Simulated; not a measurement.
# Re2Cu2S4, a composed functional: a self-consistent calculation at fixed positions

Program: an electronic-structure code (development build), plane waves with its own PAW datasets. The cell is a known structure type with other elements put in, at an estimated volume. It was generated, and needn't be a real material.

## Input

Lengths are in Å, energies in eV and positions fractional. Keys for the starting density, mixing and convergence are left out.

```yaml
crystal:
  lattice:
    - [0.0, 5.32313631, 0.0]
    - [5.32313631, 0.0, 0.0]
    - [2.66156866, 2.66156866, -5.32498094]
  atoms:
    - { symbol: Re, position: [0.5, 0.5, 0.0] }
    - { symbol: Re, position: [0.25, 0.75, 0.5] }
    - { symbol: Cu, position: [0.0, 0.0, 0.0] }
    - { symbol: Cu, position: [0.75, 0.25, 0.5] }
    - { symbol: S, position: [0.375, 0.345, 0.75] }
    - { symbol: S, position: [0.655, 0.125, 0.25] }
    - { symbol: S, position: [0.875, 0.905, 0.75] }
    - { symbol: S, position: [0.095, 0.625, 0.25] }
kpoints:
  mp_grid: { grid: [4, 4, 4], shift: [0.0, 0.0, 0.5] }
magnetization:
  spin_polarized: false
scf:
  occupations: { method: fermi_dirac }
  lower_state_search: "off"
hamiltonian:
  pseudopotentials: { kind: paw }
  xc: { exchange: pbe, correlation: lda }
basis:
  ecutwfc: 420
```

## Result

- Free energy: -38899.4184 eV per cell, -4862.4273 eV per atom (its zero depends on the PAW datasets)
- Energy extrapolated to zero smearing: -38899.3195 eV per cell
- Valence electrons: 92
- k-points at the start of the run: 11
- Spin: not polarised

Electrons near each atom are the smooth valence density's integral over a sphere (radii in Å: Re 1.40, Cu 1.40, S 1.32). The spheres may overlap, only waves up to 11 Å⁻¹ are summed, and the values aren't ionic charges.

| Atom | Electrons |
|---|---|
| Re 1 | 13.59 |
| Re 2 | 13.59 |
| Cu 3 | 19.05 |
| Cu 4 | 19.05 |
| S 5 | 5.63 |
| S 6 | 5.63 |
| S 7 | 5.63 |
| S 8 | 5.63 |

Long-wave Fourier components of the smooth valence density, as its integral over the cell times exp(-iG·r), in electrons:

| h k l | d, Å | Re | Im |
|---|---|---|---|
| 0 1 0 | 4.761 | 6.45 | -6.45 |
| 0 1 1 | 4.761 | 6.45 | 6.45 |
| 1 0 0 | 4.761 | 6.45 | 6.45 |
| 1 0 1 | 4.761 | 6.45 | -6.45 |
| 1 1 0 | 3.074 | 46.3 | 10.9 |
| 1 1 2 | 3.074 | 46.3 | -10.9 |
| 1 -1 1 | 3.074 | 46.3 | 10.9 |
| 1 -1 -1 | 3.074 | 46.3 | -10.9 |
| 0 1 -1 | 2.954 | 5.71 | 5.71 |
| 1 0 -1 | 2.954 | 5.71 | -5.71 |
| 0 1 2 | 2.954 | 5.71 | -5.71 |
| 1 0 2 | 2.954 | 5.71 | 5.71 |
| 0 0 2 | 2.663 | 33.6 | 0.00 |
| 0 2 1 | 2.662 | 33.9 | 0.00 |

This state isn't known to be the ground state.
